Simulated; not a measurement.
# Ir4Si4, PBE: a self-consistent calculation at fixed positions

Program: an electronic-structure code (development build), plane waves with its own PAW datasets. The cell is strained, with displaced atoms. It was generated, and needn't be a real material.

## Input

Lengths are in Å, energies in eV and positions fractional. Keys for the starting density, mixing and convergence are left out.

```yaml
crystal:
  lattice:
    - [5.421718, 0.009734, -0.037962]
    - [0.005642, 3.113387, 0.019102]
    - [-0.042886, 0.037232, 6.098331]
  atoms:
    - { symbol: Ir, position: [0.461231, 0.710742, 0.186184] }
    - { symbol: Ir, position: [0.980865, 0.782643, 0.31096] }
    - { symbol: Ir, position: [0.583668, 0.25602, 0.79565] }
    - { symbol: Ir, position: [0.026205, 0.294214, 0.73062] }
    - { symbol: Si, position: [0.311922, 0.278054, 0.43676] }
    - { symbol: Si, position: [0.80818, 0.227764, 0.041874] }
    - { symbol: Si, position: [0.649373, 0.782366, 0.57293] }
    - { symbol: Si, position: [0.157484, 0.671702, 0.957142] }
kpoints:
  mp_grid: { grid: [4, 6, 3], shift: [0.0, 0.5, 0.5] }
magnetization:
  spin_polarized: false
scf:
  occupations: { method: gaussian, width: 0.0283 }
  lower_state_search: "off"
hamiltonian:
  pseudopotentials: { kind: paw }
  xc: pbe
basis:
  ecutwfc: 420
```

## Result

- Free energy: -50282.2882 eV per cell, -6285.2860 eV per atom (its zero depends on the PAW datasets)
- Energy extrapolated to zero smearing: -50282.2873 eV per cell
- Valence electrons: 84
- k-points at the start of the run: 36
- Spin: not polarised

Electrons near each atom are the smooth valence density's integral over a sphere (radii in Å: Ir 1.40, Si 1.40). The spheres may overlap, only waves up to 11 Å⁻¹ are summed, and the values aren't ionic charges.

| Atom | Electrons |
|---|---|
| Ir 1 | 16.60 |
| Ir 2 | 16.44 |
| Ir 3 | 17.20 |
| Ir 4 | 16.89 |
| Si 5 | 4.40 |
| Si 6 | 5.50 |
| Si 7 | 4.97 |
| Si 8 | 5.38 |

Long-wave Fourier components of the smooth valence density, as the integral over the cell of the density times exp(-iG·r), in electrons:

| h k l | d, Å | Re | Im |
|---|---|---|---|
| 0 0 1 | 6.098 | 3.00 | 1.76 |
| 1 0 0 | 5.421 | 1.92 | 3.05 |
| 1 0 -1 | 4.080 | -4.44 | -0.71 |
| 1 0 1 | 4.024 | -16.3 | 2.11 |
| 0 1 0 | 3.113 | -4.09 | -0.33 |
| 0 0 2 | 3.049 | -29.4 | 2.81 |
| 0 1 1 | 2.787 | 31.5 | -4.10 |
| 0 1 -1 | 2.759 | -34.5 | 0.99 |
| 2 0 0 | 2.711 | 27.7 | -4.90 |
| 1 1 0 | 2.704 | 5.78 | 1.19 |
| 1 -1 0 | 2.695 | -2.63 | 2.23 |
| 1 0 -2 | 2.674 | 1.24 | -7.94 |
| 1 0 2 | 2.642 | -5.70 | 4.58 |
| 2 0 -1 | 2.490 | -15.5 | 1.41 |

This state isn't known to be the ground state.
